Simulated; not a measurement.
# Pd2Y2Cd4, a composed functional: a self-consistent calculation at fixed positions

Program: an electronic-structure code (development build), plane waves with its own PAW datasets. The cell is a known structure type with other elements put in, then strained and with its atoms displaced. It was generated, and needn't be a real material.

## Input

Lengths are in Å, energies in eV and positions fractional. Keys for the starting density, mixing and convergence are left out.

```yaml
crystal:
  lattice:
    - [4.364573, -0.092643, -0.037651]
    - [2.29404, -5.010423, -0.072083]
    - [0.068431, -0.080244, -7.55621]
  atoms:
    - { symbol: Pd, position: [0.251186, 0.42756, 0.765378] }
    - { symbol: Pd, position: [0.711886, 0.557665, 0.259799] }
    - { symbol: "Y", position: [0.536647, 0.857544, 0.721938] }
    - { symbol: "Y", position: [0.42663, 0.078513, 0.249284] }
    - { symbol: Cd, position: [0.165137, 0.7086, 0.458637] }
    - { symbol: Cd, position: [0.824573, 0.293977, 0.975787] }
    - { symbol: Cd, position: [0.909225, 0.299184, 0.540268] }
    - { symbol: Cd, position: [0.113747, 0.763884, 0.022375] }
kpoints:
  mp_grid: { grid: [5, 4, 3], shift: [0.0, 0.0, 0.0] }
magnetization:
  spin_polarized: false
scf:
  occupations: { method: tetrahedron }
  lower_state_search: "off"
hamiltonian:
  pseudopotentials: { kind: paw }
  xc: { exchange: r2scan, correlation: pbe }
basis:
  ecutwfc: 500
```

## Result

- Free energy: -54763.3253 eV per cell, -6845.4157 eV per atom (its zero depends on the PAW datasets)
- Valence electrons: 138
- k-points at the start of the run: 31
- Spin: not polarised

Electrons near each atom are the smooth valence density's integral over a sphere (radii in Å: Pd 1.40, Y 1.40, Cd 1.40). The spheres may overlap, only waves up to 11 Å⁻¹ are summed, and the values aren't ionic charges.

| Atom | Electrons |
|---|---|
| Pd 1 | 17.52 |
| Pd 2 | 17.60 |
| Y 3 | 8.86 |
| Y 4 | 8.90 |
| Cd 5 | 18.98 |
| Cd 6 | 18.97 |
| Cd 7 | 19.03 |
| Cd 8 | 18.94 |

Long-wave Fourier components of the smooth valence density, as its integral over the cell times exp(-iG·r), in electrons:

| h k l | d, Å | Re | Im |
|---|---|---|---|
| 0 0 1 | 7.554 | -0.22 | -0.10 |
| 0 1 0 | 4.960 | -28.7 | 1.99 |
| 0 1 1 | 4.186 | 19.5 | -3.94 |
| 0 1 -1 | 4.107 | -10.3 | 0.82 |
| 1 1 0 | 4.058 | 18.1 | -9.15 |
| 1 0 0 | 3.930 | 24.0 | -3.23 |
| 0 0 2 | 3.777 | 16.6 | 2.48 |
| 1 1 1 | 3.611 | -3.61 | 2.40 |
| 1 1 -1 | 3.539 | 19.5 | 10.8 |
| 1 0 1 | 3.496 | 12.5 | 9.02 |
| 1 0 -1 | 3.476 | -13.3 | 2.51 |
| 0 1 2 | 3.035 | 1.40 | -5.59 |
| 0 1 -2 | 2.975 | 7.88 | 5.82 |
| 1 1 2 | 2.799 | 35.9 | 4.46 |

This state isn't known to be the ground state.
